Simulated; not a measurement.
# Ag5Ba2ErS6, a composed functional: a self-consistent calculation at fixed positions

Program: an electronic-structure code (development build), plane waves with its own PAW datasets. The cell is a known structure type with other elements put in, at an estimated volume. It was generated, and needn't be a real material.

## Input

Lengths are in Å, energies in eV and positions fractional. Keys for the starting density, mixing and convergence are left out.

```yaml
crystal:
  lattice:
    - [0.0, 4.162199, 0.0]
    - [6.844647, -2.081099, 0.0]
    - [0.925378, 0.0, -10.997013]
  atoms:
    - { symbol: Ag, position: [0.01946, 0.03892, 0.7454] }
    - { symbol: Ag, position: [0.98054, 0.96108, 0.2546] }
    - { symbol: Ag, position: [0.0, 0.0, 0.0] }
    - { symbol: Ba, position: [0.25106, 0.50212, 0.29239] }
    - { symbol: Ba, position: [0.74894, 0.49788, 0.70761] }
    - { symbol: Er, position: [0.5, 0.0, 0.5] }
    - { symbol: S, position: [0.157, 0.314, 0.8984] }
    - { symbol: S, position: [0.843, 0.686, 0.1016] }
    - { symbol: S, position: [0.1336, 0.2672, 0.5515] }
    - { symbol: S, position: [0.8664, 0.7328, 0.4485] }
    - { symbol: Ag, position: [0.3505, 0.701, 0.96514] }
    - { symbol: Ag, position: [0.6495, 0.299, 0.03486] }
    - { symbol: S, position: [0.4136, 0.8272, 0.7437] }
    - { symbol: S, position: [0.5864, 0.1728, 0.2563] }
kpoints:
  mp_grid: { grid: [5, 3, 2], shift: [0.0, 0.0, 0.5] }
magnetization:
  spin_polarized: false
scf:
  occupations: { method: fermi_dirac }
  lower_state_search: "off"
hamiltonian:
  pseudopotentials: { kind: paw }
  xc: { exchange: { b88: 0.23, rpbe: 0.77 }, correlation: vwn5 }
basis:
  ecutwfc: 420
```

## Result

- Free energy: -68058.4277 eV per cell, -4861.3163 eV per atom (its zero depends on the PAW datasets)
- Energy extrapolated to zero smearing: -68058.0919 eV per cell
- Valence electrons: 173
- k-points at the start of the run: 15
- Spin: not polarised

Electrons near each atom are the smooth valence density's integral over a sphere (radii in Å: Ag 1.40, Ba 1.40, Er 1.40, S 1.32). The spheres may overlap, only waves up to 11 Å⁻¹ are summed, and the values aren't ionic charges.

| Atom | Electrons |
|---|---|
| Ag 1 | 18.15 |
| Ag 2 | 18.15 |
| Ag 3 | 18.27 |
| Ba 4 | 7.41 |
| Ba 5 | 7.41 |
| Er 6 | 19.91 |
| S 7 | 5.52 |
| S 8 | 5.52 |
| S 9 | 5.44 |
| S 10 | 5.44 |
| Ag 11 | 18.09 |
| Ag 12 | 18.09 |
| S 13 | 5.47 |
| S 14 | 5.47 |

Long-wave Fourier components of the smooth valence density, as its integral over the cell times exp(-iG·r), in electrons:

| h k l | d, Å | Re | Im |
|---|---|---|---|
| 0 0 1 | 10.997 | 25.1 | 0.00 |
| 0 1 0 | 6.821 | 44.5 | 0.00 |
| 0 1 1 | 6.027 | -10.6 | 0.00 |
| 0 1 -1 | 5.590 | -12.7 | 0.00 |
| 0 0 2 | 5.498 | 21.4 | 0.00 |
| 0 1 2 | 4.468 | -11.3 | 0.00 |
| 0 1 -2 | 4.115 | 8.52 | 0.00 |
| 1 0 0 | 3.981 | 12.8 | 0.00 |
| 1 -1 0 | 3.981 | 12.8 | 0.00 |
| 1 0 1 | 3.773 | 20.7 | 0.00 |
| 1 -1 -1 | 3.773 | 20.7 | 0.00 |
| 1 0 -1 | 3.714 | 3.57 | 0.00 |
| 1 -1 1 | 3.714 | 3.57 | 0.00 |
| 0 0 3 | 3.666 | 24.2 | 0.00 |

This state isn't known to be the ground state.
